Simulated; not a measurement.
# Ni2Mn6N2, a composed functional +U: a self-consistent calculation at fixed positions

Program: an electronic-structure code (development build), plane waves with its own PAW datasets. The cell is a slab in vacuum. It was generated, and needn't be a real material.

## Input

Lengths are in Å, energies in eV and positions fractional. Keys for the starting density, mixing and convergence are left out.

```yaml
crystal:
  lattice:
    - [8.708283, 0.0, 0.0]
    - [-0.028281, 3.985558, 0.0]
    - [0.0, 0.0, 19.62880947]
  atoms:
    - { symbol: Ni, position: [0.100119, 0.995495, 0.43303696], spin: 1.4 }
    - { symbol: Ni, position: [0.50086, 0.995307, 0.5215497], spin: 1.4 }
    - { symbol: Mn, position: [0.804192, 0.001378, 0.47592188], spin: 3.15 }
    - { symbol: Mn, position: [0.207896, 0.003945, 0.56696304], spin: 3.15 }
    - { symbol: Mn, position: [0.606112, 0.510287, 0.4347103], spin: 3.15 }
    - { symbol: Mn, position: [0.998886, 0.508121, 0.52289588], spin: 3.15 }
    - { symbol: Mn, position: [0.301649, 0.494098, 0.47993875], spin: 3.15 }
    - { symbol: Mn, position: [0.70323, 0.511355, 0.56646183], spin: 3.15 }
    - { symbol: "N", position: [0.798143, 0.492445, 0.4758251], spin: 0.0 }
    - { symbol: "N", position: [0.208258, 0.50349, 0.56533809], spin: 0.0 }
  symmetry: { detect: false, time_reversal: true }
kpoints:
  mp_grid: { grid: [2, 5, 1], shift: [0.5, 0.0, 0.0] }
magnetization:
  spin_polarized: true
scf:
  occupations: { method: fermi_dirac }
hamiltonian:
  pseudopotentials: { kind: paw }
  xc: { exchange: r2scan, correlation: pbe }
  hubbard:
    projectors: all-electron-ortho-atomic
    sites:
      - { species: Mn, l: d, u_eff: 2.11 }
      - { species: Ni, l: d, u_eff: 1.81 }
efield:
  axis: 3
  dipole_correction: true
  amplitude: -0.22
basis:
  ecutwfc: 500
```

## Result

- Free energy: -35869.7561 eV per cell, -3586.9756 eV per atom (its zero depends on the PAW datasets)
- Energy extrapolated to zero smearing: -35869.6844 eV per cell
- Valence electrons: 136
- k-points at the start of the run: 5
- Spin: collinear
- Total spin moment of the cell: about 0.3 μB

Electrons near each atom are the smooth valence density's integral over a sphere (radii in Å: Ni 1.38, Mn 1.40, N 1.02). The spheres may overlap, only waves up to 11 Å⁻¹ are summed, and the values aren't ionic charges. The spin moments are the program's own, from other spheres that don't overlap.

| Atom | Electrons | Spin moment, μB |
|---|---|---|
| Ni 1 | 17.16 | -0.98 |
| Ni 2 | 17.29 | 0.96 |
| Mn 3 | 14.48 | 3.60 |
| Mn 4 | 14.34 | -3.73 |
| Mn 5 | 14.29 | -3.65 |
| Mn 6 | 14.48 | -3.58 |
| Mn 7 | 14.37 | 3.54 |
| Mn 8 | 14.11 | 3.82 |
| N 9 | 5.21 | -0.01 |
| N 10 | 5.05 | 0.11 |

Long-wave Fourier components of the smooth valence density, as the integral over the cell of the density times exp(-iG·r), in electrons:

| h k l | d, Å | Re | Im |
|---|---|---|---|
| 0 0 1 | 19.629 | -128 | 0.60 |
| 0 0 2 | 9.814 | 107 | -0.88 |
| 1 0 0 | 8.708 | 2.18 | -1.56 |
| 1 0 1 | 7.960 | 0.43 | -0.54 |
| 1 0 -1 | 7.960 | -3.95 | 2.71 |
| 0 0 3 | 6.543 | -76.7 | 0.74 |
| 1 0 2 | 6.514 | -3.45 | 3.25 |
| 1 0 -2 | 6.514 | 4.64 | -2.84 |
| 1 0 3 | 5.231 | 6.37 | -6.09 |
| 1 0 -3 | 5.231 | -4.21 | 2.10 |
| 0 0 4 | 4.907 | 44.3 | -0.29 |
| 2 0 0 | 4.354 | -11.6 | -24.2 |
| 1 0 4 | 4.275 | -8.70 | 8.45 |
| 1 0 -4 | 4.275 | 2.88 | -0.89 |

This state isn't known to be the ground state.
